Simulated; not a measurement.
# EuNO3, r2SCAN: a self-consistent calculation at fixed positions

Program: an electronic-structure code (development build), plane waves with its own PAW datasets. The cell is a known structure type with other elements put in, then strained and with its atoms displaced. It was generated, and needn't be a real material.

## Input

Lengths are in Å, energies in eV and positions fractional. Keys for the starting density, mixing and convergence are left out.

```yaml
crystal:
  lattice:
    - [2.71385, 1.567312, 2.966145]
    - [-2.716034, 1.573834, 2.964702]
    - [0.004556, -3.113481, 2.950854]
  atoms:
    - { symbol: Eu, position: [0.491771, 0.522446, 0.516758] }
    - { symbol: "N", position: [0.074244, 0.047093, 0.078019] }
    - { symbol: O, position: [0.925209, 0.920842, 0.347907] }
    - { symbol: O, position: [0.320259, 0.93477, 0.9184] }
    - { symbol: O, position: [0.942317, 0.335012, 0.943261] }
kpoints:
  mp_grid: { grid: [4, 4, 4], shift: [0.0, 0.0, 0.0] }
magnetization:
  spin_polarized: false
scf:
  occupations: { method: fermi_dirac }
  lower_state_search: standard
hamiltonian:
  pseudopotentials: { kind: paw }
  xc: r2scan
basis:
  ecutwfc: 500
```

## Result

- Free energy: -10860.3146 eV per cell, -2172.0629 eV per atom (its zero depends on the PAW datasets)
- Energy extrapolated to zero smearing: -10860.2073 eV per cell
- Valence electrons: 40
- k-points at the start of the run: 36
- Spin: not polarised

Electrons near each atom are the smooth valence density's integral over a sphere (radii in Å: Eu 1.40, N 1.02, O 0.95). The spheres may overlap, only waves up to 11 Å⁻¹ are summed, and the values aren't ionic charges.

| Atom | Electrons |
|---|---|
| Eu 1 | 14.65 |
| N 2 | 6.77 |
| O 3 | 5.99 |
| O 4 | 6.15 |
| O 5 | 5.90 |

Long-wave Fourier components of the smooth valence density, as its integral over the cell times exp(-iG·r), in electrons:

| h k l | d, Å | Re | Im |
|---|---|---|---|
| 0 1 0 | 4.161 | -1.83 | 0.72 |
| 1 0 0 | 4.155 | -1.50 | -2.74 |
| 0 0 1 | 4.133 | -2.38 | -0.29 |
| 1 1 0 | 3.233 | 14.3 | -8.52 |
| 1 0 1 | 3.224 | 15.3 | -9.27 |
| 0 1 1 | 3.220 | 13.7 | -10.2 |
| 1 1 1 | 2.961 | -4.26 | -13.3 |
| 1 -1 0 | 2.715 | 9.05 | 1.00 |
| 0 1 -1 | 2.710 | 8.59 | -1.02 |
| 1 0 -1 | 2.704 | 8.38 | 1.03 |
| 1 -1 1 | 2.272 | -12.2 | -7.14 |
| 1 1 -1 | 2.268 | -12.3 | -6.91 |
| 1 -1 -1 | 2.267 | -12.1 | 3.88 |
| 0 2 0 | 2.080 | 10.2 | 4.88 |

This state isn't known to be the ground state.
